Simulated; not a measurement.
# C2AlSiH7, a composed functional: a self-consistent calculation at fixed positions

Program: an electronic-structure code (development build), plane waves with its own PAW datasets. The system is an isolated atom, molecule or cluster in a periodic box.

## Input

Lengths are in Å, energies in eV and positions fractional. Keys for the starting density, mixing and convergence are left out.

```yaml
crystal:
  lattice:
    - [12.223838, 0.0, 0.0]
    - [0.0, 12.75766, 0.0]
    - [0.0, 0.0, 12.070811]
  atoms:
    - { symbol: C, position: [0.503280452, 0.507231523, 0.398298776] }
    - { symbol: Al, position: [0.446309532, 0.435755593, 0.499444831] }
    - { symbol: C, position: [0.374605707, 0.361525561, 0.620992493] }
    - { symbol: Si, position: [0.598026209, 0.610089334, 0.42381124] }
    - { symbol: H, position: [0.491883032, 0.474412447, 0.317518209] }
    - { symbol: H, position: [0.432664514, 0.338901914, 0.682481791] }
    - { symbol: H, position: [0.320694863, 0.300423604, 0.606882535] }
    - { symbol: H, position: [0.31354328, 0.413768346, 0.674662964] }
    - { symbol: H, position: [0.643750238, 0.601799098, 0.528689086] }
    - { symbol: H, position: [0.532822423, 0.699576396, 0.426582976] }
    - { symbol: H, position: [0.68645672, 0.620889127, 0.34426522] }
kpoints:
  mp_grid: { grid: [1, 1, 1], shift: [0.0, 0.0, 0.0] }
magnetization:
  spin_polarized: false
scf:
  occupations: { method: fermi_dirac }
  lower_state_search: "off"
hamiltonian:
  pseudopotentials: { kind: paw }
  xc: { exchange: slater, correlation: pbe }
basis:
  ecutwfc: 420
```

## Result

- Free energy: -1668.9731 eV per cell, -151.7248 eV per atom (its zero depends on the PAW datasets)
- Energy extrapolated to zero smearing: -1668.9731 eV per cell
- Valence electrons: 22
- k-points at the start of the run: 1
- Spin: not polarised

Electrons near each atom are the smooth valence density's integral over a sphere (radii in Å: C 1.06, Al 1.40, Si 1.40, H 0.66). The spheres may overlap, only waves up to 11 Å⁻¹ are summed, and the values aren't ionic charges.

| Atom | Electrons |
|---|---|
| C 1 | 4.25 |
| Al 2 | 2.74 |
| C 3 | 4.42 |
| Si 4 | 4.55 |
| H 5 | 0.84 |
| H 6 | 0.87 |
| H 7 | 0.91 |
| H 8 | 0.72 |
| H 9 | 0.76 |
| H 10 | 0.75 |
| H 11 | 0.71 |

Long-wave Fourier components of the smooth valence density, as its integral over the cell times exp(-iG·r), in electrons:

| h k l | d, Å | Re | Im |
|---|---|---|---|
| 0 1 0 | 12.758 | -16.2 | -1.49 |
| 1 0 0 | 12.224 | -16.8 | -1.61 |
| 0 0 1 | 12.071 | -16.3 | -1.16 |
| 1 1 0 | 8.826 | 6.27 | 1.52 |
| 1 -1 0 | 8.826 | 19.1 | -0.07 |
| 0 1 1 | 8.768 | 17.6 | 2.42 |
| 0 1 -1 | 8.768 | 6.49 | -1.64 |
| 1 0 1 | 8.589 | 17.7 | 2.62 |
| 1 0 -1 | 8.589 | 7.55 | -1.33 |
| 1 1 1 | 7.125 | -11.9 | -4.12 |
| 1 1 -1 | 7.125 | 1.96 | 3.78 |
| 1 -1 1 | 7.125 | -13.7 | -1.03 |
| 1 -1 -1 | 7.125 | -14.6 | 0.76 |
| 0 2 0 | 6.379 | 4.72 | 1.62 |

This state isn't known to be the ground state.
